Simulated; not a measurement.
# B2ErCo2, PBE: a self-consistent calculation at fixed positions

Program: an electronic-structure code (development build), plane waves with its own PAW datasets. The cell is strained, with displaced atoms. It was generated, and needn't be a real material.

## Input

Lengths are in Å, energies in eV and positions fractional. Keys for the starting density, mixing and convergence are left out.

```yaml
crystal:
  lattice:
    - [-0.075728, 3.569483, 0.073314]
    - [3.581985, -0.075728, -0.028494]
    - [1.789945, 1.652148, -4.518548]
  atoms:
    - { symbol: B, position: [0.452779, 0.310923, 0.252957] }
    - { symbol: B, position: [0.538581, 0.59636, 0.801851] }
    - { symbol: Er, position: [0.015279, 0.963585, 0.947645] }
    - { symbol: Co, position: [0.743772, 0.180645, 0.473913] }
    - { symbol: Co, position: [0.289247, 0.838651, 0.471221] }
kpoints:
  mp_grid: { grid: [5, 5, 4], shift: [0.5, 0.0, 0.5] }
magnetization:
  spin_polarized: false
scf:
  occupations: { method: fermi_dirac }
  lower_state_search: "off"
hamiltonian:
  pseudopotentials: { kind: paw }
  xc: pbe
basis:
  ecutwfc: 420
```

## Result

- Free energy: -22648.2094 eV per cell, -4529.6419 eV per atom (its zero depends on the PAW datasets)
- Energy extrapolated to zero smearing: -22647.9208 eV per cell
- Valence electrons: 62
- k-points at the start of the run: 50
- Spin: not polarised

Electrons near each atom are the smooth valence density's integral over a sphere (radii in Å: B 1.15, Er 1.40, Co 1.39). The spheres may overlap, only waves up to 11 Å⁻¹ are summed, and the values aren't ionic charges.

| Atom | Electrons |
|---|---|
| B 1 | 3.83 |
| B 2 | 2.77 |
| Er 3 | 20.27 |
| Co 4 | 17.70 |
| Co 5 | 17.83 |

Long-wave Fourier components of the smooth valence density, as its integral over the cell times exp(-iG·r), in electrons:

| h k l | d, Å | Re | Im |
|---|---|---|---|
| 0 0 1 | 4.538 | -11.5 | 0.61 |
| 1 0 0 | 3.365 | 8.55 | -1.20 |
| 0 1 1 | 3.347 | -2.09 | 6.54 |
| 0 1 0 | 3.313 | 25.8 | 2.16 |
| 1 0 1 | 3.273 | 17.3 | 4.01 |
| 1 -1 0 | 2.580 | -7.73 | -3.78 |
| 1 1 1 | 2.475 | -5.08 | 5.75 |
| 1 0 -1 | 2.354 | 14.4 | -5.88 |
| 0 1 2 | 2.327 | 17.7 | 12.0 |
| 0 1 -1 | 2.294 | 2.62 | 1.77 |
| 1 -1 -1 | 2.283 | 30.0 | -11.4 |
| 0 0 2 | 2.269 | 27.6 | 14.8 |
| 1 0 2 | 2.261 | 8.43 | 5.10 |
| 1 -1 1 | 2.205 | 29.8 | 2.89 |

This state isn't known to be the ground state.
